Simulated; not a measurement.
# NiBr2, HSE06: a self-consistent calculation at fixed positions

Program: an electronic-structure code (development build), plane waves with its own PAW datasets. The cell is strained, with displaced atoms. It was generated, and needn't be a real material.

## Input

Lengths are in Å, energies in eV and positions fractional. Keys for the starting density, mixing and convergence are left out.

```yaml
crystal:
  lattice:
    - [3.906969, 0.108654, 0.007947]
    - [-1.859387, 3.206998, 0.043335]
    - [-1.909069, 1.122479, 6.22519]
  atoms:
    - { symbol: Ni, position: [0.985291, 0.016141, 0.97611], spin: 2.0 }
    - { symbol: Br, position: [0.248459, 0.675794, 0.790486] }
    - { symbol: Br, position: [0.770113, 0.2691, 0.246388] }
kpoints:
  mp_grid: { grid: [5, 6, 3], shift: [0, 0, 0] }
magnetization:
  spin_polarized: true
scf:
  occupations: { method: fermi_dirac }
hamiltonian:
  pseudopotentials: { kind: paw }
  xc: hse06
basis:
  ecutwfc: 420
```

## Result

- Free energy: -11409.9898 eV per cell, -3803.3299 eV per atom (its zero depends on the PAW datasets)
- Energy extrapolated to zero smearing: -11409.9898 eV per cell
- Valence electrons: 32
- k-points at the start of the run: 46
- Spin: collinear
- Total spin moment of the cell: about 2.0 μB

Electrons near each atom are the smooth valence density's integral over a sphere (radii in Å: Ni 1.38, Br 1.40). The spheres may overlap, only waves up to 11 Å⁻¹ are summed, and the values aren't ionic charges. The spin moments are the program's own, from other spheres that don't overlap.

| Atom | Electrons | Spin moment, μB |
|---|---|---|
| Ni 1 | 17.11 | 1.63 |
| Br 2 | 6.23 | 0.10 |
| Br 3 | 6.07 | 0.16 |

Long-wave Fourier components of the smooth valence density, as the integral over the cell of the density times exp(-iG·r), in electrons:

| h k l | d, Å | Re | Im |
|---|---|---|---|
| 0 0 1 | 6.211 | 17.9 | 2.19 |
| 1 0 0 | 3.388 | 14.6 | 1.27 |
| 1 -1 -1 | 3.224 | 14.4 | 0.55 |
| 1 0 -1 | 3.204 | 7.53 | -1.16 |
| 0 1 0 | 3.192 | 11.9 | -1.72 |
| 0 0 2 | 3.106 | 7.41 | 5.38 |
| 0 1 1 | 3.102 | 7.60 | 0.29 |
| 1 -1 0 | 3.071 | 7.66 | 3.98 |
| 1 0 1 | 2.788 | 17.4 | 2.32 |
| 1 -1 -2 | 2.690 | 17.1 | -1.37 |
| 0 1 -1 | 2.634 | 15.9 | -2.06 |
| 1 0 -2 | 2.503 | 10.6 | -2.76 |
| 0 1 2 | 2.488 | 12.0 | 2.40 |
| 1 -1 1 | 2.442 | 10.1 | 4.54 |

This state isn't known to be the ground state.
